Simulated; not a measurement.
# Hg2Cs3Se4, r2SCAN: a self-consistent calculation at fixed positions

Program: an electronic-structure code (development build), plane waves with its own PAW datasets. The cell is a crystal's, with a point defect. It was generated, and needn't be a real material.

## Input

Lengths are in Å, energies in eV and positions fractional. Keys for the starting density, mixing and convergence are left out.

```yaml
crystal:
  lattice:
    - [7.889425, -0.062242, -0.021579]
    - [-0.078556, 10.35859, -0.016196]
    - [-0.012421, -0.007387, 4.471223]
  atoms:
    - { symbol: Hg, position: [0.505314, 0.50521, 0.005683] }
    - { symbol: Hg, position: [0.001597, 0.996033, 0.014351] }
    - { symbol: Cs, position: [0.394669, 0.830716, 0.498227] }
    - { symbol: Cs, position: [0.890385, 0.668012, 0.504613] }
    - { symbol: Cs, position: [0.109975, 0.334237, 0.517762] }
    - { symbol: Se, position: [0.230289, 0.601332, 0.997354] }
    - { symbol: Se, position: [0.765298, 0.402619, 0.998945] }
    - { symbol: Se, position: [0.731157, 0.909649, 0.991337] }
    - { symbol: Se, position: [0.265366, 0.089125, 0.002389] }
kpoints:
  mp_grid: { grid: [3, 2, 4], shift: [0.5, 0.0, 0.5] }
magnetization:
  spin_polarized: false
scf:
  occupations: { method: fermi_dirac }
  lower_state_search: "off"
hamiltonian:
  pseudopotentials: { kind: paw }
  xc: r2scan
basis:
  ecutwfc: 500
```

## Result

- Free energy: -66632.3283 eV per cell, -7403.5920 eV per atom (its zero depends on the PAW datasets)
- Energy extrapolated to zero smearing: -66632.2219 eV per cell
- Valence electrons: 131
- k-points at the start of the run: 12
- Spin: not polarised

Electrons near each atom are the smooth valence density's integral over a sphere (radii in Å: Hg 1.40, Cs 1.40, Se 1.40). The spheres may overlap, only waves up to 11 Å⁻¹ are summed, and the values aren't ionic charges.

| Atom | Electrons |
|---|---|
| Hg 1 | 18.74 |
| Hg 2 | 18.85 |
| Cs 3 | 6.70 |
| Cs 4 | 6.70 |
| Cs 5 | 6.69 |
| Se 6 | 15.10 |
| Se 7 | 15.07 |
| Se 8 | 15.10 |
| Se 9 | 15.11 |

Long-wave Fourier components of the smooth valence density, as its integral over the cell times exp(-iG·r), in electrons:

| h k l | d, Å | Re | Im |
|---|---|---|---|
| 0 1 0 | 10.358 | -3.03 | 8.53 |
| 1 0 0 | 7.889 | 5.63 | -4.09 |
| 1 -1 0 | 6.323 | 24.5 | 1.58 |
| 1 1 0 | 6.229 | 19.9 | -7.56 |
| 0 2 0 | 5.179 | 45.2 | 4.65 |
| 0 0 1 | 4.471 | 69.3 | -0.49 |
| 1 -2 0 | 4.360 | 38.4 | 4.54 |
| 1 2 0 | 4.299 | -42.3 | 0.18 |
| 0 1 -1 | 4.110 | 3.34 | -1.94 |
| 0 1 1 | 4.100 | 3.09 | -3.96 |
| 2 0 0 | 3.944 | -17.2 | 1.84 |
| 1 0 -1 | 3.899 | -2.80 | 3.38 |
| 1 0 1 | 3.881 | -3.85 | 2.75 |
| 2 -1 0 | 3.705 | 4.03 | 1.23 |

This state isn't known to be the ground state.
